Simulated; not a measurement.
# Mo2Zn2O8, r2SCAN: a self-consistent calculation at fixed positions

Program: an electronic-structure code (development build), plane waves with its own PAW datasets. The cell matches entry 2240887 of the Crystallography Open Database, at 0.976 times its volume per atom.

## Input

Lengths are in Å, energies in eV and positions fractional. Keys for the starting density, mixing and convergence are left out.

```yaml
crystal:
  lattice:
    - [4.66039, 0.0, 0.0]
    - [0.0, 5.692065, 0.0]
    - [-0.026367, 0.0, 4.856736]
  atoms:
    - { symbol: Mo, position: [0.0, 0.8119, 0.25] }
    - { symbol: Mo, position: [0.0, 0.1881, 0.75] }
    - { symbol: Zn, position: [0.5, 0.69182, 0.75] }
    - { symbol: Zn, position: [0.5, 0.30818, 0.25] }
    - { symbol: O, position: [0.2538, 0.6236, 0.4014] }
    - { symbol: O, position: [0.7462, 0.6236, 0.0986] }
    - { symbol: O, position: [0.7462, 0.3764, 0.5986] }
    - { symbol: O, position: [0.2538, 0.3764, 0.9014] }
    - { symbol: O, position: [0.7835, 0.895, 0.5603] }
    - { symbol: O, position: [0.2165, 0.895, 0.9397] }
    - { symbol: O, position: [0.2165, 0.105, 0.4397] }
    - { symbol: O, position: [0.7835, 0.105, 0.0603] }
kpoints:
  mp_grid: { grid: [4, 3, 4], shift: [0.0, 0.5, 0.5] }
magnetization:
  spin_polarized: false
scf:
  occupations: { method: fermi_dirac, width: 0.0474 }
  lower_state_search: "off"
hamiltonian:
  pseudopotentials: { kind: paw }
  xc: r2scan
basis:
  ecutwfc: 500
```

## Result

- Free energy: -21138.1364 eV per cell, -1761.5114 eV per atom (its zero depends on the PAW datasets)
- Energy extrapolated to zero smearing: -21138.1364 eV per cell
- Valence electrons: 100
- k-points at the start of the run: 16
- Spin: not polarised

Electrons near each atom are the smooth valence density's integral over a sphere (radii in Å: Mo 1.40, Zn 1.40, O 0.95). The spheres may overlap, only waves up to 11 Å⁻¹ are summed, and the values aren't ionic charges.

| Atom | Electrons |
|---|---|
| Mo 1 | 14.11 |
| Mo 2 | 14.11 |
| Zn 3 | 11.52 |
| Zn 4 | 11.52 |
| O 5 | 5.81 |
| O 6 | 5.81 |
| O 7 | 5.81 |
| O 8 | 5.81 |
| O 9 | 5.82 |
| O 10 | 5.82 |
| O 11 | 5.82 |
| O 12 | 5.82 |

Long-wave Fourier components of the smooth valence density, as its integral over the cell times exp(-iG·r), in electrons:

| h k l | d, Å | Re | Im |
|---|---|---|---|
| 0 1 0 | 5.692 | 2.83 | 0.00 |
| 1 0 0 | 4.660 | 4.63 | 0.00 |
| 0 1 1 | 3.695 | 2.86 | 0.00 |
| 0 1 -1 | 3.695 | -2.86 | 0.00 |
| 1 1 0 | 3.606 | 16.6 | 0.00 |
| 1 -1 0 | 3.606 | 16.6 | 0.00 |
| 1 1 -1 | 2.901 | -27.8 | 0.00 |
| 1 -1 -1 | 2.901 | 27.8 | 0.00 |
| 1 1 1 | 2.889 | 27.4 | 0.00 |
| 1 -1 1 | 2.889 | -27.4 | 0.00 |
| 0 2 0 | 2.846 | -17.7 | 0.00 |
| 0 2 1 | 2.455 | 3.91 | 0.00 |
| 0 2 -1 | 2.455 | -3.91 | 0.00 |
| 1 2 0 | 2.429 | 3.47 | 0.00 |

This state isn't known to be the ground state.
